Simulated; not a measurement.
# Ga6Ti2, r2SCAN: a self-consistent calculation at fixed positions

Program: an electronic-structure code (development build), plane waves with its own PAW datasets. The cell is strained, with displaced atoms. It was generated, and needn't be a real material.

## Input

Lengths are in Å, energies in eV and positions fractional. Keys for the starting density, mixing and convergence are left out.

```yaml
crystal:
  lattice:
    - [-1.883909, 5.594498, 4.338764]
    - [3.775284, -0.010552, 0.016972]
    - [1.862805, 1.918446, -4.417694]
  atoms:
    - { symbol: Ga, position: [0.232679, 0.475805, 0.244621] }
    - { symbol: Ga, position: [0.79277, 0.506183, 0.789213] }
    - { symbol: Ga, position: [0.387082, 0.312879, 0.790682] }
    - { symbol: Ga, position: [0.867876, 0.272318, 0.321751] }
    - { symbol: Ga, position: [0.111544, 0.82372, 0.628344] }
    - { symbol: Ga, position: [0.623064, 0.829735, 0.087174] }
    - { symbol: Ti, position: [0.973663, 0.987053, 0.022854] }
    - { symbol: Ti, position: [0.484635, 0.949309, 0.537718] }
kpoints:
  mp_grid: { grid: [3, 5, 4], shift: [0.5, 0.0, 0.5] }
magnetization:
  spin_polarized: false
scf:
  occupations: { method: cold, width: 0.1842 }
  lower_state_search: "off"
hamiltonian:
  pseudopotentials: { kind: paw }
  xc: r2scan
basis:
  ecutwfc: 500
```

## Result

- Free energy: -27750.7455 eV per cell, -3468.8432 eV per atom (its zero depends on the PAW datasets)
- Energy extrapolated to zero smearing: -27750.7456 eV per cell
- Valence electrons: 102
- k-points at the start of the run: 30
- Spin: not polarised

Electrons near each atom are the smooth valence density's integral over a sphere (radii in Å: Ga 1.40, Ti 1.40). The spheres may overlap, only waves up to 11 Å⁻¹ are summed, and the values aren't ionic charges.

| Atom | Electrons |
|---|---|
| Ga 1 | 12.22 |
| Ga 2 | 12.46 |
| Ga 3 | 12.42 |
| Ga 4 | 12.40 |
| Ga 5 | 12.28 |
| Ga 6 | 12.30 |
| Ti 7 | 11.23 |
| Ti 8 | 10.99 |

Long-wave Fourier components of the smooth valence density, as its integral over the cell times exp(-iG·r), in electrons:

| h k l | d, Å | Re | Im |
|---|---|---|---|
| 1 0 0 | 6.859 | 3.95 | 2.06 |
| 0 0 1 | 4.675 | 3.02 | 3.51 |
| 1 0 -1 | 4.406 | -1.24 | 17.0 |
| 1 0 1 | 3.481 | 2.90 | 3.77 |
| 0 1 0 | 3.481 | 0.36 | 0.83 |
| 1 -1 -1 | 3.459 | -14.9 | 1.00 |
| 2 0 0 | 3.429 | 0.14 | 7.17 |
| 1 -1 0 | 3.331 | -0.56 | 3.75 |
| 0 1 1 | 3.307 | -5.57 | 0.54 |
| 2 0 -1 | 3.166 | 2.89 | -6.40 |
| 1 1 0 | 2.918 | -1.95 | 1.48 |
| 2 -1 -1 | 2.908 | -4.74 | 4.13 |
| 2 -1 0 | 2.670 | -1.90 | -16.0 |
| 1 1 1 | 2.655 | -4.47 | 2.78 |

This state isn't known to be the ground state.
